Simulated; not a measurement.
# ScAs, r2SCAN: a self-consistent calculation at fixed positions

Program: an electronic-structure code (development build), plane waves with its own PAW datasets. The cell is a known structure type with other elements put in, at an estimated volume. It was generated, and needn't be a real material.

## Input

Lengths are in Å, energies in eV and positions fractional. Keys for the starting density, mixing and convergence are left out.

```yaml
crystal:
  lattice:
    - [0.0, 2.762738, 2.762738]
    - [2.762738, 0.0, 2.762738]
    - [2.762738, 2.762738, 0.0]
  atoms:
    - { symbol: Sc, position: [0.0, 0.0, 0.0] }
    - { symbol: As, position: [0.5, 0.5, 0.5] }
kpoints:
  mp_grid: { grid: [6, 6, 6], shift: [0.0, 0.0, 0.0] }
magnetization:
  spin_polarized: false
scf:
  occupations: { method: fermi_dirac }
  lower_state_search: "off"
hamiltonian:
  pseudopotentials: { kind: paw }
  xc: r2scan
basis:
  ecutwfc: 500
```

## Result

- Free energy: -7008.3718 eV per cell, -3504.1859 eV per atom (its zero depends on the PAW datasets)
- Energy extrapolated to zero smearing: -7008.3681 eV per cell
- Valence electrons: 26
- k-points at the start of the run: 16
- Spin: not polarised

Electrons near each atom are the smooth valence density's integral over a sphere (radii in Å: Sc 1.40, As 1.40). The spheres may overlap, only waves up to 11 Å⁻¹ are summed, and the values aren't ionic charges.

| Atom | Electrons |
|---|---|
| Sc 1 | 9.45 |
| As 2 | 14.31 |

Long-wave Fourier components of the smooth valence density, as its integral over the cell times exp(-iG·r), in electrons:

| h k l | d, Å | Re | Im |
|---|---|---|---|
| 0 0 1 | 3.190 | -3.98 | 0.00 |
| 0 1 0 | 3.190 | -3.98 | 0.00 |
| 1 0 0 | 3.190 | -3.98 | 0.00 |
| 1 1 1 | 3.190 | -3.98 | 0.00 |
| 0 1 1 | 2.763 | 15.4 | 0.00 |
| 1 0 1 | 2.763 | 15.4 | 0.00 |
| 1 1 0 | 2.763 | 15.4 | 0.00 |
| 0 1 -1 | 1.954 | 10.9 | 0.00 |
| 1 0 -1 | 1.954 | 10.9 | 0.00 |
| 1 1 2 | 1.954 | 10.9 | 0.00 |
| 1 2 1 | 1.954 | 10.9 | 0.00 |
| 1 -1 0 | 1.954 | 10.9 | 0.00 |
| 2 1 1 | 1.954 | 10.9 | 0.00 |
| 0 1 2 | 1.666 | -2.72 | 0.00 |

This state isn't known to be the ground state.
